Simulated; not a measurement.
# Rb3Cl6Sc, BLYP: a self-consistent calculation at fixed positions

Program: an electronic-structure code (development build), plane waves with its own PAW datasets. The cell is a known structure type with other elements put in, at an estimated volume, with no exact symmetry. It was generated, and needn't be a real material.

## Input

Lengths are in Å, energies in eV and positions fractional. Keys for the starting density, mixing and convergence are left out.

```yaml
crystal:
  lattice:
    - [0.10455533, 5.40756574, 5.2796323]
    - [5.3362238, 0.13419116, 5.24999547]
    - [5.38886809, 5.43057419, 0.08154687]
  atoms:
    - { symbol: Rb, position: [0.232111, 0.253005, 0.269532] }
    - { symbol: Rb, position: [0.741239, 0.746121, 0.753123] }
    - { symbol: Rb, position: [0.492261, 0.487488, 0.516321] }
    - { symbol: Cl, position: [0.220852, 0.777198, 0.774562] }
    - { symbol: Cl, position: [0.775059, 0.21664, 0.756538] }
    - { symbol: Cl, position: [0.76801, 0.215944, 0.23413] }
    - { symbol: Cl, position: [0.215208, 0.776671, 0.231489] }
    - { symbol: Cl, position: [0.757063, 0.781621, 0.242744] }
    - { symbol: Cl, position: [0.2454, 0.204659, 0.774386] }
    - { symbol: Sc, position: [0.973803, 0.992248, 0.017849] }
kpoints:
  mp_grid: { grid: [3, 3, 3], shift: [0.0, 0.0, 0.5] }
magnetization:
  spin_polarized: false
scf:
  occupations: { method: fermi_dirac }
  lower_state_search: "off"
hamiltonian:
  pseudopotentials: { kind: paw }
  xc: blyp
basis:
  ecutwfc: 420
```

## Result

- Free energy: -18508.1092 eV per cell, -1850.8109 eV per atom (its zero depends on the PAW datasets)
- Energy extrapolated to zero smearing: -18508.1092 eV per cell
- Valence electrons: 80
- k-points at the start of the run: 14
- Spin: not polarised

Electrons near each atom are the smooth valence density's integral over a sphere (radii in Å: Rb 1.40, Cl 1.28, Sc 1.40). The spheres may overlap, only waves up to 11 Å⁻¹ are summed, and the values aren't ionic charges.

| Atom | Electrons |
|---|---|
| Rb 1 | 7.42 |
| Rb 2 | 7.42 |
| Rb 3 | 7.58 |
| Cl 4 | 6.28 |
| Cl 5 | 6.28 |
| Cl 6 | 6.30 |
| Cl 7 | 6.27 |
| Cl 8 | 6.34 |
| Cl 9 | 6.28 |
| Sc 10 | 9.89 |

Long-wave Fourier components of the smooth valence density, as its integral over the cell times exp(-iG·r), in electrons:

| h k l | d, Å | Re | Im |
|---|---|---|---|
| 1 1 1 | 6.236 | 7.77 | 0.81 |
| 0 0 1 | 6.109 | 4.91 | -0.23 |
| 1 0 0 | 6.076 | 6.75 | 1.20 |
| 0 1 0 | 6.031 | 9.14 | 0.08 |
| 1 0 1 | 5.349 | 14.0 | -1.46 |
| 0 1 1 | 5.308 | 14.1 | 0.82 |
| 1 1 0 | 5.223 | 13.8 | 2.40 |
| 1 1 2 | 3.825 | 14.6 | -2.97 |
| 2 1 1 | 3.777 | 14.3 | 3.15 |
| 1 2 1 | 3.741 | 15.1 | 2.20 |
| 1 -1 0 | 3.714 | 14.7 | 0.88 |
| 1 0 -1 | 3.706 | 13.8 | 3.39 |
| 0 1 -1 | 3.699 | 14.5 | 2.66 |
| 2 1 2 | 3.265 | 0.80 | 0.68 |

This state isn't known to be the ground state.
